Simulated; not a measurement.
# Ta4Te4Se4Sn, r2SCAN: a self-consistent calculation at fixed positions

Program: an electronic-structure code (development build), plane waves with its own PAW datasets. The cell is a crystal's, with a point defect. It was generated, and needn't be a real material.

## Input

Lengths are in Å, energies in eV and positions fractional. Keys for the starting density, mixing and convergence are left out.

```yaml
crystal:
  lattice:
    - [-0.010603, 5.281449, 5.325837]
    - [5.286832, -0.000673, 5.315907]
    - [5.261089, 5.245776, 0.02507]
  atoms:
    - { symbol: Ta, position: [0.602047, 0.580315, 0.607703] }
    - { symbol: Ta, position: [0.187965, 0.607405, 0.571989] }
    - { symbol: Ta, position: [0.578344, 0.598053, 0.215676] }
    - { symbol: Ta, position: [0.602396, 0.186017, 0.616941] }
    - { symbol: Te, position: [0.902157, 0.840623, 0.869546] }
    - { symbol: Te, position: [0.401517, 0.868183, 0.872894] }
    - { symbol: Te, position: [0.86214, 0.87336, 0.394623] }
    - { symbol: Se, position: [0.842672, 0.434847, 0.857949] }
    - { symbol: Se, position: [0.332808, 0.379531, 0.388636] }
    - { symbol: Se, position: [0.896022, 0.36126, 0.387419] }
    - { symbol: Te, position: [0.362467, 0.372345, 0.882856] }
    - { symbol: Se, position: [0.366829, 0.912267, 0.347725] }
    - { symbol: Sn, position: [0.000704, 0.025517, 0.978884] }
kpoints:
  mp_grid: { grid: [3, 3, 3], shift: [0.0, 0.5, 0.5] }
magnetization:
  spin_polarized: false
scf:
  occupations: { method: fermi_dirac }
  lower_state_search: "off"
hamiltonian:
  pseudopotentials: { kind: paw }
  xc: r2scan
total_charge: 1
basis:
  ecutwfc: 500
```

## Result

- Free energy: -95723.4589 eV per cell, -7363.3430 eV per atom (its zero depends on the PAW datasets)
- Energy extrapolated to zero smearing: -95723.3798 eV per cell
- Valence electrons: 193
- k-points at the start of the run: 14
- Spin: not polarised

Electrons near each atom are the smooth valence density's integral over a sphere (radii in Å: Ta 1.40, Te 1.40, Se 1.40, Sn 1.40). The spheres may overlap, only waves up to 11 Å⁻¹ are summed, and the values aren't ionic charges.

| Atom | Electrons |
|---|---|
| Ta 1 | 11.47 |
| Ta 2 | 11.58 |
| Ta 3 | 11.31 |
| Ta 4 | 11.43 |
| Te 5 | 14.39 |
| Te 6 | 14.41 |
| Te 7 | 14.39 |
| Se 8 | 15.19 |
| Se 9 | 15.46 |
| Se 10 | 15.28 |
| Te 11 | 14.66 |
| Se 12 | 15.17 |
| Sn 13 | 12.69 |

Long-wave Fourier components of the smooth valence density, as its integral over the cell times exp(-iG·r), in electrons:

| h k l | d, Å | Re | Im |
|---|---|---|---|
| 1 0 0 | 6.123 | -8.35 | 5.46 |
| 0 1 0 | 6.107 | -14.6 | 8.88 |
| 1 1 1 | 6.106 | -10.6 | -10.9 |
| 0 0 1 | 6.068 | -15.0 | 11.1 |
| 1 1 0 | 5.308 | 11.8 | -2.04 |
| 0 1 1 | 5.279 | 17.9 | 0.17 |
| 1 0 1 | 5.264 | 6.08 | 2.16 |
| 2 1 1 | 3.750 | 13.3 | 4.71 |
| 1 2 1 | 3.749 | 12.8 | 1.24 |
| 1 -1 0 | 3.740 | 10.6 | -3.12 |
| 1 0 -1 | 3.738 | 16.1 | -0.31 |
| 0 1 -1 | 3.725 | 13.8 | 8.19 |
| 1 1 2 | 3.715 | 14.4 | 1.65 |
| 2 2 1 | 3.203 | 14.5 | -6.34 |

This state isn't known to be the ground state.
